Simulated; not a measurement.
# Pb2Cl2F2, r2SCAN: a self-consistent calculation at fixed positions

Program: an electronic-structure code (development build), plane waves with its own PAW datasets. The cell is a known structure type with other elements put in, at an estimated volume, with no exact symmetry. It was generated, and needn't be a real material.

## Input

Lengths are in Å, energies in eV and positions fractional. Keys for the starting density, mixing and convergence are left out.

```yaml
crystal:
  lattice:
    - [4.07815422, 0.11979601, -0.00025288]
    - [0.11979601, 4.04141295, 0.01883711]
    - [-0.00044531, 0.03320799, 7.1333298]
  atoms:
    - { symbol: Pb, position: [0.026136, 0.455891, 0.219463] }
    - { symbol: Pb, position: [0.524842, 0.036722, 0.775286] }
    - { symbol: Cl, position: [0.013316, 0.434779, 0.646515] }
    - { symbol: Cl, position: [0.538462, 0.02842, 0.337828] }
    - { symbol: F, position: [0.497794, 0.483145, 0.002964] }
    - { symbol: F, position: [0.003236, 0.982971, 0.012203] }
kpoints:
  mp_grid: { grid: [5, 5, 3], shift: [0.5, 0.5, 0.0] }
magnetization:
  spin_polarized: false
scf:
  occupations: { method: gaussian, width: 0.0834 }
  lower_state_search: "off"
hamiltonian:
  pseudopotentials: { kind: paw }
  xc: r2scan
basis:
  ecutwfc: 500
```

## Result

- Free energy: -27634.1479 eV per cell, -4605.6913 eV per atom (its zero depends on the PAW datasets)
- Energy extrapolated to zero smearing: -27634.1479 eV per cell
- Valence electrons: 56
- k-points at the start of the run: 38
- Spin: not polarised

Electrons near each atom are the smooth valence density's integral over a sphere (radii in Å: Pb 1.40, Cl 1.28, F 0.96). The spheres may overlap, only waves up to 11 Å⁻¹ are summed, and the values aren't ionic charges.

| Atom | Electrons |
|---|---|
| Pb 1 | 11.79 |
| Pb 2 | 11.77 |
| Cl 3 | 6.27 |
| Cl 4 | 6.27 |
| F 5 | 6.71 |
| F 6 | 6.71 |

Long-wave Fourier components of the smooth valence density, as the integral over the cell of the density times exp(-iG·r), in electrons:

| h k l | d, Å | Re | Im |
|---|---|---|---|
| 0 0 1 | 7.133 | 10.7 | -0.96 |
| 1 0 0 | 4.073 | 0.11 | 0.48 |
| 0 1 0 | 4.036 | 0.46 | -7.47 |
| 0 0 2 | 3.567 | -7.52 | -1.94 |
| 1 0 -1 | 3.538 | 1.39 | 9.50 |
| 1 0 1 | 3.536 | -1.67 | -10.7 |
| 0 1 1 | 3.527 | 0.26 | 10.0 |
| 0 1 -1 | 3.499 | -0.47 | -8.53 |
| 1 1 0 | 2.955 | -9.68 | 3.36 |
| 1 -1 0 | 2.786 | -8.57 | 2.98 |
| 1 1 1 | 2.736 | 10.1 | 1.26 |
| 1 1 -1 | 2.724 | 12.7 | 1.30 |
| 0 1 2 | 2.685 | -1.65 | 12.6 |
| 1 0 -2 | 2.684 | 2.18 | 10.0 |

This state isn't known to be the ground state.
